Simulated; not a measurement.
# SMg2, PBE: a self-consistent calculation at fixed positions

Program: an electronic-structure code (development build), plane waves with its own PAW datasets. The cell is a known structure type with other elements put in, at an estimated volume. It was generated, and needn't be a real material.

## Input

Lengths are in Å, energies in eV and positions fractional. Keys for the starting density, mixing and convergence are left out.

```yaml
crystal:
  lattice:
    - [1.57342, 2.725242, 0.0]
    - [-1.57342, 2.725242, 0.0]
    - [-1.57342, 0.908411, 5.29163]
  atoms:
    - { symbol: S, position: [0.0, 0.0, 0.0] }
    - { symbol: Mg, position: [0.25, 0.5, 0.75] }
    - { symbol: Mg, position: [0.75, 0.5, 0.25] }
kpoints:
  mp_grid: { grid: [7, 7, 4], shift: [0.0, 0.5, 0.5] }
magnetization:
  spin_polarized: false
scf:
  occupations: { method: gaussian, width: 0.1657 }
  lower_state_search: "off"
hamiltonian:
  pseudopotentials: { kind: paw }
  xc: pbe
basis:
  ecutwfc: 420
```

## Result

- Free energy: -4749.8677 eV per cell, -1583.2892 eV per atom (its zero depends on the PAW datasets)
- Energy extrapolated to zero smearing: -4749.8660 eV per cell
- Valence electrons: 26
- k-points at the start of the run: 56
- Spin: not polarised

Electrons near each atom are the smooth valence density's integral over a sphere (radii in Å: S 1.32, Mg 1.40). The spheres may overlap, only waves up to 11 Å⁻¹ are summed, and the values aren't ionic charges.

| Atom | Electrons |
|---|---|
| S 1 | 5.95 |
| Mg 2 | 9.62 |
| Mg 3 | 9.62 |

Long-wave Fourier components of the smooth valence density, as its integral over the cell times exp(-iG·r), in electrons:

| h k l | d, Å | Re | Im |
|---|---|---|---|
| 0 0 1 | 5.292 | 4.59 | 0.00 |
| 0 1 1 | 2.686 | 2.20 | 0.00 |
| 1 0 0 | 2.686 | 2.20 | 0.00 |
| 1 1 0 | 2.686 | 2.20 | 0.00 |
| 0 0 2 | 2.646 | -11.1 | 0.00 |
| 0 1 0 | 2.578 | -11.2 | 0.00 |
| 1 0 -1 | 2.578 | -11.2 | 0.00 |
| 1 1 1 | 2.578 | -11.2 | 0.00 |
| 0 1 2 | 2.247 | 13.7 | 0.00 |
| 1 0 1 | 2.247 | 13.7 | 0.00 |
| 1 1 -1 | 2.247 | 13.7 | 0.00 |
| 1 1 2 | 2.068 | 0.92 | 0.00 |
| 0 1 -1 | 2.068 | 0.92 | 0.00 |
| 1 0 -2 | 2.068 | 0.92 | 0.00 |

This state isn't known to be the ground state.
